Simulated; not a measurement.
# LaV2, r2SCAN with spin-orbit coupling: a self-consistent calculation at fixed positions

Program: an electronic-structure code (development build), plane waves with its own PAW datasets. The cell is a known structure type with other elements put in, at an estimated volume. It was generated, and needn't be a real material.

## Input

Lengths are in Å, energies in eV and positions fractional. Keys for the starting density, mixing and convergence are left out.

```yaml
crystal:
  lattice:
    - [2.614053, 4.527671, 0.0]
    - [-2.614053, 4.527671, 0.0]
    - [0.0, 0.0, 4.98589]
  atoms:
    - { symbol: La, position: [0.0, 0.0, 0.0] }
    - { symbol: V, position: [0.3333, 0.3334, 0.5] }
    - { symbol: V, position: [0.6667, 0.6666, 0.5] }
kpoints:
  mp_grid: { grid: [4, 4, 4], shift: [0.0, 0.0, 0.5] }
magnetization:
  noncollinear: true
  spin_orbit: true
scf:
  occupations: { method: methfessel_paxton, width: 0.0319 }
hamiltonian:
  pseudopotentials: { kind: paw_fr }
  xc: r2scan
basis:
  ecutwfc: 500
```

## Result

- Free energy: -12076.6378 eV per cell, -4025.5459 eV per atom (its zero depends on the PAW datasets)
- Energy extrapolated to zero smearing: -12076.6380 eV per cell
- Valence electrons: 37
- k-points at the start of the run: 14
- Spin: spinor wavefunctions, with every site's spin moment under 0.01 μB

Electrons near each atom are the smooth valence density's integral over a sphere (radii in Å: La 1.40, V 1.40). The spheres may overlap, only waves up to 11 Å⁻¹ are summed, and the values aren't ionic charges.

| Atom | Electrons |
|---|---|
| La 1 | 7.96 |
| V 2 | 11.54 |
| V 3 | 11.54 |

Long-wave Fourier components of the smooth valence density, as its integral over the cell times exp(-iG·r), in electrons:

| h k l | d, Å | Re | Im |
|---|---|---|---|
| 0 0 1 | 4.986 | -14.5 | 0.00 |
| 0 1 0 | 4.528 | -3.83 | 0.00 |
| 1 1 0 | 4.528 | -3.82 | 0.00 |
| 1 0 0 | 4.528 | -3.82 | 0.00 |
| 0 1 1 | 3.352 | 13.4 | 0.00 |
| 0 1 -1 | 3.352 | 13.4 | 0.00 |
| 1 0 1 | 3.352 | 13.4 | 0.00 |
| 1 0 -1 | 3.352 | 13.4 | 0.00 |
| 1 1 1 | 3.352 | 13.4 | 0.00 |
| 1 1 -1 | 3.352 | 13.4 | 0.00 |
| 1 2 0 | 2.614 | 17.7 | 0.00 |
| 1 -1 0 | 2.614 | 17.7 | 0.00 |
| 2 1 0 | 2.614 | 17.7 | 0.00 |
| 0 0 2 | 2.493 | 17.1 | 0.00 |

A later search on this cell and these settings reached a lower state, so the state above isn't the ground state.
